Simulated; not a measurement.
# Ga4Cl8H4, a composed functional: a self-consistent calculation at fixed positions

Program: an electronic-structure code (development build), plane waves with its own PAW datasets. The cell is strained, with displaced atoms. It was generated, and needn't be a real material.

## Input

Lengths are in Å, energies in eV and positions fractional. Keys for the starting density, mixing and convergence are left out.

```yaml
crystal:
  lattice:
    - [6.349308, 0.121641, 0.048848]
    - [3.057651, -6.237243, -0.003059]
    - [0.543947, -0.0336, -9.826104]
  atoms:
    - { symbol: Ga, position: [0.355819, 0.712176, 0.447923] }
    - { symbol: Ga, position: [0.921243, 0.735361, 0.063695] }
    - { symbol: Ga, position: [0.682522, 0.235906, 0.596476] }
    - { symbol: Ga, position: [0.086398, 0.252334, 0.926358] }
    - { symbol: Cl, position: [0.969196, 0.790468, 0.410055] }
    - { symbol: Cl, position: [0.239114, 0.780364, 0.081895] }
    - { symbol: Cl, position: [0.034266, 0.211984, 0.567493] }
    - { symbol: Cl, position: [0.763384, 0.222951, 0.910719] }
    - { symbol: Cl, position: [0.437965, 0.629746, 0.642615] }
    - { symbol: Cl, position: [0.911784, 0.633544, 0.854085] }
    - { symbol: Cl, position: [0.581807, 0.351849, 0.37118] }
    - { symbol: Cl, position: [0.051359, 0.359767, 0.152715] }
    - { symbol: H, position: [0.404578, 0.896161, 0.371805] }
    - { symbol: H, position: [0.695999, 0.894687, 0.114551] }
    - { symbol: H, position: [0.605521, 0.111116, 0.626016] }
    - { symbol: H, position: [0.286806, 0.113812, 0.861941] }
kpoints:
  mp_grid: { grid: [3, 3, 2], shift: [0.0, 0.5, 0.0] }
magnetization:
  spin_polarized: false
scf:
  occupations: { method: gaussian, width: 0.0375 }
  lower_state_search: "off"
hamiltonian:
  pseudopotentials: { kind: paw }
  xc: { exchange: r2scan, correlation: pbesol }
basis:
  ecutwfc: 500
```

## Result

- Free energy: -23950.2726 eV per cell, -1496.8920 eV per atom (its zero depends on the PAW datasets)
- Energy extrapolated to zero smearing: -23950.2726 eV per cell
- Valence electrons: 112
- k-points at the start of the run: 10
- Spin: not polarised

Electrons near each atom are the smooth valence density's integral over a sphere (radii in Å: Ga 1.40, Cl 1.28, H 0.66). The spheres may overlap, only waves up to 11 Å⁻¹ are summed, and the values aren't ionic charges.

| Atom | Electrons |
|---|---|
| Ga 1 | 12.40 |
| Ga 2 | 12.32 |
| Ga 3 | 12.46 |
| Ga 4 | 12.34 |
| Cl 5 | 6.23 |
| Cl 6 | 6.26 |
| Cl 7 | 6.27 |
| Cl 8 | 6.29 |
| Cl 9 | 6.40 |
| Cl 10 | 6.29 |
| Cl 11 | 6.26 |
| Cl 12 | 6.23 |
| H 13 | 0.65 |
| H 14 | 0.71 |
| H 15 | 0.96 |
| H 16 | 0.78 |

Long-wave Fourier components of the smooth valence density, as its integral over the cell times exp(-iG·r), in electrons:

| h k l | d, Å | Re | Im |
|---|---|---|---|
| 0 0 1 | 9.830 | -0.60 | 3.34 |
| 0 1 0 | 6.295 | -10.4 | -0.94 |
| 1 0 0 | 5.750 | 18.5 | 2.69 |
| 1 1 0 | 5.577 | 18.0 | -1.02 |
| 0 1 1 | 5.322 | 18.5 | 1.18 |
| 0 1 -1 | 5.280 | -18.0 | -0.62 |
| 1 0 1 | 5.051 | 23.3 | -1.57 |
| 1 1 1 | 4.949 | -24.8 | 1.25 |
| 0 0 2 | 4.915 | 33.0 | -1.23 |
| 1 0 -1 | 4.880 | 39.2 | 1.46 |
| 1 1 -1 | 4.758 | -38.4 | -2.62 |
| 0 1 2 | 3.890 | 2.93 | 3.02 |
| 0 1 -2 | 3.858 | 1.43 | 5.89 |
| 1 0 2 | 3.811 | 15.1 | -1.74 |

This state isn't known to be the ground state.
